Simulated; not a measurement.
# Tl4, a composed functional: a self-consistent calculation at fixed positions

Program: an electronic-structure code (development build), plane waves with its own PAW datasets. The cell is a known structure type with other elements put in, at an estimated volume. It was generated, and needn't be a real material.

## Input

Lengths are in Å, energies in eV and positions fractional. Keys for the starting density, mixing and convergence are left out.

```yaml
crystal:
  lattice:
    - [1.778492, 3.080436, 0.0]
    - [-1.778492, 3.080436, 0.0]
    - [0.0, 0.0, 11.51873]
  atoms:
    - { symbol: Tl, position: [0.0, 0.0, 0.0] }
    - { symbol: Tl, position: [0.0, 0.0, 0.5] }
    - { symbol: Tl, position: [0.33333, 0.33334, 0.75] }
    - { symbol: Tl, position: [0.66666, 0.66667, 0.25] }
kpoints:
  mp_grid: { grid: [6, 6, 2], shift: [0.0, 0.0, 0.5] }
magnetization:
  spin_polarized: false
scf:
  occupations: { method: cold, width: 0.0252 }
  lower_state_search: "off"
hamiltonian:
  pseudopotentials: { kind: paw }
  xc: { exchange: b88, correlation: pbe }
basis:
  ecutwfc: 420
```

## Result

- Free energy: -45947.9837 eV per cell, -11486.9959 eV per atom (its zero depends on the PAW datasets)
- Energy extrapolated to zero smearing: -45947.9839 eV per cell
- Valence electrons: 52
- k-points at the start of the run: 7
- Spin: not polarised

Electrons near each atom are the smooth valence density's integral over a sphere (radii in Å: Tl 1.40). The spheres may overlap, only waves up to 11 Å⁻¹ are summed, and the values aren't ionic charges.

| Atom | Electrons |
|---|---|
| Tl 1 | 11.21 |
| Tl 2 | 11.21 |
| Tl 3 | 11.21 |
| Tl 4 | 11.21 |

Long-wave Fourier components of the smooth valence density, as its integral over the cell times exp(-iG·r), in electrons:

| h k l | d, Å | Re | Im |
|---|---|---|---|
| 0 1 0 | 3.080 | 7.10 | 0.00 |
| 1 0 0 | 3.080 | 7.10 | 0.00 |
| 1 1 0 | 3.080 | 7.10 | 0.00 |
| 0 1 1 | 2.976 | 11.8 | 0.00 |
| 0 1 -1 | 2.976 | -11.8 | 0.00 |
| 1 0 1 | 2.976 | 11.8 | 0.00 |
| 1 0 -1 | 2.976 | -11.8 | 0.00 |
| 1 1 1 | 2.976 | -11.8 | 0.00 |
| 1 1 -1 | 2.976 | 11.8 | 0.00 |
| 0 0 4 | 2.880 | 26.3 | 0.00 |
| 0 1 2 | 2.716 | 18.4 | 0.00 |
| 0 1 -2 | 2.716 | 18.4 | 0.00 |
| 1 0 2 | 2.716 | 18.4 | 0.00 |
| 1 0 -2 | 2.716 | 18.4 | 0.00 |

This state isn't known to be the ground state.
